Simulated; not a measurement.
# K2Br2F8Na, a composed functional: a self-consistent calculation at fixed positions

Program: an electronic-structure code (development build), plane waves with its own PAW datasets. The cell is a crystal's, with a point defect. It was generated, and needn't be a real material.

## Input

Lengths are in Å, energies in eV and positions fractional. Keys for the starting density, mixing and convergence are left out.

```yaml
crystal:
  lattice:
    - [0.028607, 6.451712, 0.025524]
    - [6.346995, 0.028607, -0.018593]
    - [3.204519, 3.217209, -5.656202]
  atoms:
    - { symbol: K, position: [0.990865, 0.014039, 0.000862] }
    - { symbol: K, position: [0.498084, 0.498459, 0.001101] }
    - { symbol: Br, position: [0.748647, 0.254947, 0.489645] }
    - { symbol: Br, position: [0.23185, 0.731789, 0.512236] }
    - { symbol: F, position: [0.805008, 0.293457, 0.703381] }
    - { symbol: F, position: [0.307332, 0.475274, 0.716279] }
    - { symbol: F, position: [0.490764, 0.978077, 0.704923] }
    - { symbol: F, position: [0.980932, 0.806715, 0.712649] }
    - { symbol: F, position: [0.681853, 0.512945, 0.308123] }
    - { symbol: F, position: [0.201039, 0.707971, 0.293411] }
    - { symbol: F, position: [0.002444, 0.184244, 0.298978] }
    - { symbol: F, position: [0.508983, 0.01161, 0.293681] }
    - { symbol: Na, position: [0.884264, 0.58988, 0.491888] }
kpoints:
  mp_grid: { grid: [3, 3, 3], shift: [0.5, 0.0, 0.0] }
magnetization:
  spin_polarized: false
scf:
  occupations: { method: fermi_dirac, width: 0.0244 }
  lower_state_search: "off"
hamiltonian:
  pseudopotentials: { kind: paw }
  xc: { exchange: r2scan, correlation: pbesol }
basis:
  ecutwfc: 500
```

## Result

- Free energy: -16655.6350 eV per cell, -1281.2027 eV per atom (its zero depends on the PAW datasets)
- Energy extrapolated to zero smearing: -16655.6216 eV per cell
- Valence electrons: 97
- k-points at the start of the run: 14
- Spin: not polarised

Electrons near each atom are the smooth valence density's integral over a sphere (radii in Å: K 1.40, Br 1.40, F 0.96, Na 1.40). The spheres may overlap, only waves up to 11 Å⁻¹ are summed, and the values aren't ionic charges.

| Atom | Electrons |
|---|---|
| K 1 | 7.80 |
| K 2 | 7.79 |
| Br 3 | 7.29 |
| Br 4 | 7.12 |
| F 5 | 6.86 |
| F 6 | 6.73 |
| F 7 | 6.75 |
| F 8 | 6.74 |
| F 9 | 6.77 |
| F 10 | 6.87 |
| F 11 | 6.74 |
| F 12 | 6.74 |
| Na 13 | 10.01 |

Long-wave Fourier components of the smooth valence density, as its integral over the cell times exp(-iG·r), in electrons:

| h k l | d, Å | Re | Im |
|---|---|---|---|
| 0 0 1 | 5.660 | -18.4 | 0.02 |
| 1 0 0 | 5.624 | 5.51 | 6.01 |
| 1 0 1 | 5.586 | -5.54 | -5.53 |
| 0 1 1 | 5.550 | 7.20 | -4.92 |
| 0 1 0 | 5.522 | -5.87 | 3.49 |
| 1 1 1 | 4.545 | -3.90 | 0.34 |
| 1 -1 0 | 4.504 | -11.7 | -5.77 |
| 1 1 0 | 3.546 | 15.8 | -0.58 |
| 1 -1 -1 | 3.541 | 25.1 | 7.46 |
| 1 1 2 | 3.541 | 14.8 | -1.32 |
| 1 -1 1 | 3.507 | 22.6 | 8.56 |
| 1 0 -1 | 3.268 | -5.66 | -5.67 |
| 0 1 2 | 3.252 | -7.63 | 1.19 |
| 1 0 2 | 3.245 | 4.68 | 5.72 |

This state isn't known to be the ground state.
